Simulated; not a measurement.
# F6Rb2Hg, B3LYP: a self-consistent calculation at fixed positions

Program: an electronic-structure code (development build), plane waves with its own PAW datasets. The cell is a crystal's, with a point defect. It was generated, and needn't be a real material.

## Input

Lengths are in Å, energies in eV and positions fractional. Keys for the starting density, mixing and convergence are left out.

```yaml
crystal:
  lattice:
    - [0.054068, 4.612409, 4.676757]
    - [4.699354, 0.114797, 4.616028]
    - [4.756937, 4.609262, 0.057215]
  atoms:
    - { symbol: F, position: [0.754336, 0.256077, 0.234284] }
    - { symbol: F, position: [0.24598, 0.770963, 0.212314] }
    - { symbol: F, position: [0.228343, 0.764748, 0.755887] }
    - { symbol: F, position: [0.774047, 0.228594, 0.780789] }
    - { symbol: F, position: [0.240615, 0.224273, 0.743439] }
    - { symbol: F, position: [0.758749, 0.775314, 0.235101] }
    - { symbol: Rb, position: [0.252673, 0.250311, 0.251856] }
    - { symbol: Rb, position: [0.751563, 0.756179, 0.750318] }
    - { symbol: Hg, position: [0.00193, 0.019445, 0.997736] }
kpoints:
  mp_grid: { grid: [2, 2, 2], shift: [0, 0, 0] }
magnetization:
  spin_polarized: false
scf:
  occupations: { method: fermi_dirac }
hamiltonian:
  pseudopotentials: { kind: paw }
  xc: b3lyp
basis:
  ecutwfc: 420
```

## Result

The hybrid ran on the mesh above. Its free energy and density were then corrected to a 4×4×4 mesh, by adding the change that a BLYP run showed between the two meshes.

- Free energy: -25249.8135 eV per cell, -2805.5348 eV per atom (its zero depends on the PAW datasets)
- Valence electrons: 80
- k-points at the start of the run: 8
- Spin: not polarised

Electrons near each atom are the smooth valence density's integral over a sphere (radii in Å: F 0.96, Rb 1.40, Hg 1.40). The spheres may overlap, only waves up to 11 Å⁻¹ are summed, and the values aren't ionic charges.

| Atom | Electrons |
|---|---|
| F 1 | 6.64 |
| F 2 | 6.58 |
| F 3 | 6.62 |
| F 4 | 6.60 |
| F 5 | 6.64 |
| F 6 | 6.59 |
| Rb 7 | 7.42 |
| Rb 8 | 7.42 |
| Hg 9 | 18.50 |

Long-wave Fourier components of the smooth valence density, as its integral over the cell times exp(-iG·r), in electrons:

| h k l | d, Å | Re | Im |
|---|---|---|---|
| 1 1 1 | 5.426 | 21.3 | -1.85 |
| 1 0 0 | 5.342 | 19.5 | -0.21 |
| 0 0 1 | 5.335 | 20.5 | 0.33 |
| 0 1 0 | 5.247 | 20.7 | -1.97 |
| 0 1 1 | 4.700 | 15.8 | 0.26 |
| 1 1 0 | 4.617 | 16.4 | -2.65 |
| 1 0 1 | 4.551 | 17.1 | 2.77 |
| 1 1 2 | 3.310 | 11.6 | -0.68 |
| 1 0 -1 | 3.296 | 10.8 | -0.87 |
| 1 2 1 | 3.292 | 11.1 | -4.41 |
| 2 1 1 | 3.284 | 11.8 | -1.05 |
| 1 -1 0 | 3.231 | 11.0 | 0.84 |
| 0 1 -1 | 3.200 | 11.5 | -2.01 |
| 1 2 2 | 2.846 | 16.5 | -2.23 |

This state isn't known to be the ground state.
